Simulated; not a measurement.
# CdCs2F6Au, HSE06: a self-consistent calculation at fixed positions

Program: an electronic-structure code (development build), plane waves with its own PAW datasets. The cell is a known structure type with other elements put in, at an estimated volume. It was generated, and needn't be a real material.

## Input

Lengths are in Å, energies in eV and positions fractional. Keys for the starting density, mixing and convergence are left out.

```yaml
crystal:
  lattice:
    - [0.0, 4.737289, 4.737289]
    - [4.737289, 0.0, 4.737289]
    - [4.737289, 4.737289, 0.0]
  atoms:
    - { symbol: Cd, position: [0.5, 0.5, 0.5] }
    - { symbol: Cs, position: [0.25, 0.25, 0.25] }
    - { symbol: Cs, position: [0.75, 0.75, 0.75] }
    - { symbol: F, position: [0.77, 0.23, 0.23] }
    - { symbol: F, position: [0.23, 0.77, 0.23] }
    - { symbol: F, position: [0.23, 0.77, 0.77] }
    - { symbol: F, position: [0.77, 0.23, 0.77] }
    - { symbol: F, position: [0.23, 0.23, 0.77] }
    - { symbol: F, position: [0.77, 0.77, 0.23] }
    - { symbol: Au, position: [0.0, 0.0, 0.0] }
kpoints:
  mp_grid: { grid: [2, 2, 2], shift: [0, 0, 0] }
magnetization:
  spin_polarized: false
scf:
  occupations: { method: gaussian, width: 0.296 }
hamiltonian:
  pseudopotentials: { kind: paw }
  xc: hse06
basis:
  ecutwfc: 420
```

## Result

The hybrid ran on the mesh above. Its free energy and density were then corrected to a 4×4×4 mesh, by adding the change that a PBE run showed between the two meshes.

- Free energy: -37611.7877 eV per cell, -3761.1788 eV per atom (its zero depends on the PAW datasets)
- Valence electrons: 99
- k-points at the start of the run: 3
- Spin: not polarised

Electrons near each atom are the smooth valence density's integral over a sphere (radii in Å: Cd 1.40, Cs 1.40, F 0.96, Au 1.40). The spheres may overlap, only waves up to 11 Å⁻¹ are summed, and the values aren't ionic charges.

| Atom | Electrons |
|---|---|
| Cd 1 | 18.24 |
| Cs 2 | 6.68 |
| Cs 3 | 6.68 |
| F 4 | 6.68 |
| F 5 | 6.68 |
| F 6 | 6.68 |
| F 7 | 6.68 |
| F 8 | 6.68 |
| F 9 | 6.68 |
| Au 10 | 17.67 |

Long-wave Fourier components of the smooth valence density, as its integral over the cell times exp(-iG·r), in electrons:

| h k l | d, Å | Re | Im |
|---|---|---|---|
| 0 0 1 | 5.470 | 3.85 | 0.00 |
| 0 1 0 | 5.470 | 3.85 | 0.00 |
| 1 0 0 | 5.470 | 3.85 | 0.00 |
| 1 1 1 | 5.470 | 3.85 | 0.00 |
| 0 1 1 | 4.737 | 34.0 | 0.00 |
| 1 0 1 | 4.737 | 34.0 | 0.00 |
| 1 1 0 | 4.737 | 34.0 | 0.00 |
| 0 1 -1 | 3.350 | 23.3 | 0.00 |
| 1 0 -1 | 3.350 | 23.3 | 0.00 |
| 1 1 2 | 3.350 | 23.3 | 0.00 |
| 1 2 1 | 3.350 | 23.3 | 0.00 |
| 1 -1 0 | 3.350 | 23.3 | 0.00 |
| 2 1 1 | 3.350 | 23.3 | 0.00 |
| 0 1 2 | 2.857 | -3.11 | 0.00 |

This state isn't known to be the ground state.
